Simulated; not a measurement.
# Au9Sb2Cs3, r2SCAN: a self-consistent calculation at fixed positions

Program: an electronic-structure code (development build), plane waves with its own PAW datasets. The cell is a known structure type with other elements put in, at an estimated volume. It was generated, and needn't be a real material.

## Input

Lengths are in Å, energies in eV and positions fractional. Keys for the starting density, mixing and convergence are left out.

```yaml
crystal:
  lattice:
    - [3.662952, 6.344417, 0.0]
    - [-3.662952, 6.344417, 0.0]
    - [0.0, 0.0, 8.975849]
  atoms:
    - { symbol: Au, position: [0.163, 0.674, 0.655] }
    - { symbol: Au, position: [0.163, 0.163, 0.655] }
    - { symbol: Au, position: [0.674, 0.163, 0.655] }
    - { symbol: Au, position: [0.837, 0.326, 0.345] }
    - { symbol: Au, position: [0.326, 0.837, 0.345] }
    - { symbol: Au, position: [0.837, 0.837, 0.345] }
    - { symbol: Au, position: [0.5, 0.0, 0.0] }
    - { symbol: Au, position: [0.5, 0.5, 0.0] }
    - { symbol: Au, position: [0.0, 0.5, 0.0] }
    - { symbol: Sb, position: [0.6667, 0.6666, 0.18] }
    - { symbol: Sb, position: [0.3333, 0.3334, 0.82] }
    - { symbol: Cs, position: [0.6667, 0.6666, 0.685] }
    - { symbol: Cs, position: [0.3333, 0.3334, 0.315] }
    - { symbol: Cs, position: [0.0, 0.0, 0.0] }
kpoints:
  mp_grid: { grid: [3, 3, 2], shift: [0.0, 0.0, 0.5] }
magnetization:
  spin_polarized: false
scf:
  occupations: { method: fermi_dirac }
  lower_state_search: "off"
hamiltonian:
  pseudopotentials: { kind: paw }
  xc: r2scan
basis:
  ecutwfc: 500
```

## Result

- Free energy: -148527.5947 eV per cell, -10609.1139 eV per atom (its zero depends on the PAW datasets)
- Energy extrapolated to zero smearing: -148527.5195 eV per cell
- Valence electrons: 228
- k-points at the start of the run: 6
- Spin: not polarised

Electrons near each atom are the smooth valence density's integral over a sphere (radii in Å: Au 1.40, Sb 1.40, Cs 1.40). The spheres may overlap, only waves up to 11 Å⁻¹ are summed, and the values aren't ionic charges.

| Atom | Electrons |
|---|---|
| Au 1 | 17.76 |
| Au 2 | 17.76 |
| Au 3 | 17.76 |
| Au 4 | 17.76 |
| Au 5 | 17.76 |
| Au 6 | 17.76 |
| Au 7 | 17.90 |
| Au 8 | 17.90 |
| Au 9 | 17.90 |
| Sb 10 | 13.30 |
| Sb 11 | 13.30 |
| Cs 12 | 6.69 |
| Cs 13 | 6.69 |
| Cs 14 | 6.68 |

Long-wave Fourier components of the smooth valence density, as its integral over the cell times exp(-iG·r), in electrons:

| h k l | d, Å | Re | Im |
|---|---|---|---|
| 0 0 1 | 8.976 | 6.73 | 0.00 |
| 0 1 0 | 6.344 | -10.3 | 0.00 |
| 1 0 0 | 6.344 | -10.3 | 0.00 |
| 1 1 0 | 6.344 | -10.3 | 0.00 |
| 0 1 1 | 5.181 | 8.04 | 0.00 |
| 0 1 -1 | 5.181 | -54.7 | 0.00 |
| 1 0 1 | 5.181 | 8.04 | 0.00 |
| 1 0 -1 | 5.181 | -54.7 | 0.00 |
| 1 1 1 | 5.181 | -54.7 | 0.00 |
| 1 1 -1 | 5.181 | 8.04 | 0.00 |
| 0 0 2 | 4.488 | -4.59 | 0.00 |
| 0 1 2 | 3.664 | -8.03 | 0.00 |
| 0 1 -2 | 3.664 | -4.00 | 0.00 |
| 1 0 2 | 3.664 | -8.04 | 0.00 |

This state isn't known to be the ground state.
